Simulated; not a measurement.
# Ir4Nb4, PBE: a self-consistent calculation at fixed positions

Program: an electronic-structure code (development build), plane waves with its own PAW datasets. The cell is strained, with displaced atoms. It was generated, and needn't be a real material.

## Input

Lengths are in Å, energies in eV and positions fractional. Keys for the starting density, mixing and convergence are left out.

```yaml
crystal:
  lattice:
    - [4.046438, -0.026842, -0.011655]
    - [-0.038023, 4.012952, 3.833503]
    - [0.015661, -4.012599, 3.833135]
  atoms:
    - { symbol: Ir, position: [0.966961, 0.026238, 0.974554] }
    - { symbol: Ir, position: [0.996723, 0.485951, 0.522984] }
    - { symbol: Nb, position: [0.003801, 0.479784, 0.008951] }
    - { symbol: Nb, position: [0.025248, 0.985594, 0.500431] }
    - { symbol: Nb, position: [0.529236, 0.274631, 0.257361] }
    - { symbol: Nb, position: [0.528441, 0.747244, 0.752364] }
    - { symbol: Ir, position: [0.478083, 0.732957, 0.244194] }
    - { symbol: Ir, position: [0.498576, 0.252006, 0.788079] }
kpoints:
  mp_grid: { grid: [5, 3, 3], shift: [0.0, 0.5, 0.0] }
magnetization:
  spin_polarized: false
scf:
  occupations: { method: fermi_dirac }
  lower_state_search: "off"
hamiltonian:
  pseudopotentials: { kind: paw }
  xc: pbe
basis:
  ecutwfc: 420
```

## Result

- Free energy: -65953.0615 eV per cell, -8244.1327 eV per atom (its zero depends on the PAW datasets)
- Energy extrapolated to zero smearing: -65952.9469 eV per cell
- Valence electrons: 120
- k-points at the start of the run: 23
- Spin: not polarised

Electrons near each atom are the smooth valence density's integral over a sphere (radii in Å: Ir 1.40, Nb 1.40). The spheres may overlap, only waves up to 11 Å⁻¹ are summed, and the values aren't ionic charges.

| Atom | Electrons |
|---|---|
| Ir 1 | 16.33 |
| Ir 2 | 16.23 |
| Nb 3 | 11.83 |
| Nb 4 | 11.54 |
| Nb 5 | 11.74 |
| Nb 6 | 11.63 |
| Ir 7 | 16.18 |
| Ir 8 | 16.37 |

Long-wave Fourier components of the smooth valence density, as its integral over the cell times exp(-iG·r), in electrons:

| h k l | d, Å | Re | Im |
|---|---|---|---|
| 0 1 0 | 5.544 | -3.65 | -3.99 |
| 0 0 1 | 5.543 | 3.59 | 3.42 |
| 1 0 0 | 4.046 | 0.02 | 2.62 |
| 0 1 -1 | 4.013 | -0.51 | -7.95 |
| 0 1 1 | 3.833 | 13.9 | -1.71 |
| 1 -1 0 | 3.289 | 0.26 | 3.81 |
| 1 0 1 | 3.276 | -4.64 | 5.93 |
| 1 0 -1 | 3.260 | -1.13 | -0.17 |
| 1 1 0 | 3.248 | 3.99 | -2.00 |
| 1 -1 1 | 2.868 | 11.0 | 6.25 |
| 1 1 -1 | 2.830 | 11.8 | 7.62 |
| 1 -1 -1 | 2.791 | 0.19 | 1.44 |
| 1 1 1 | 2.775 | -0.09 | -2.13 |
| 0 2 0 | 2.772 | -0.43 | 1.33 |

This state isn't known to be the ground state.
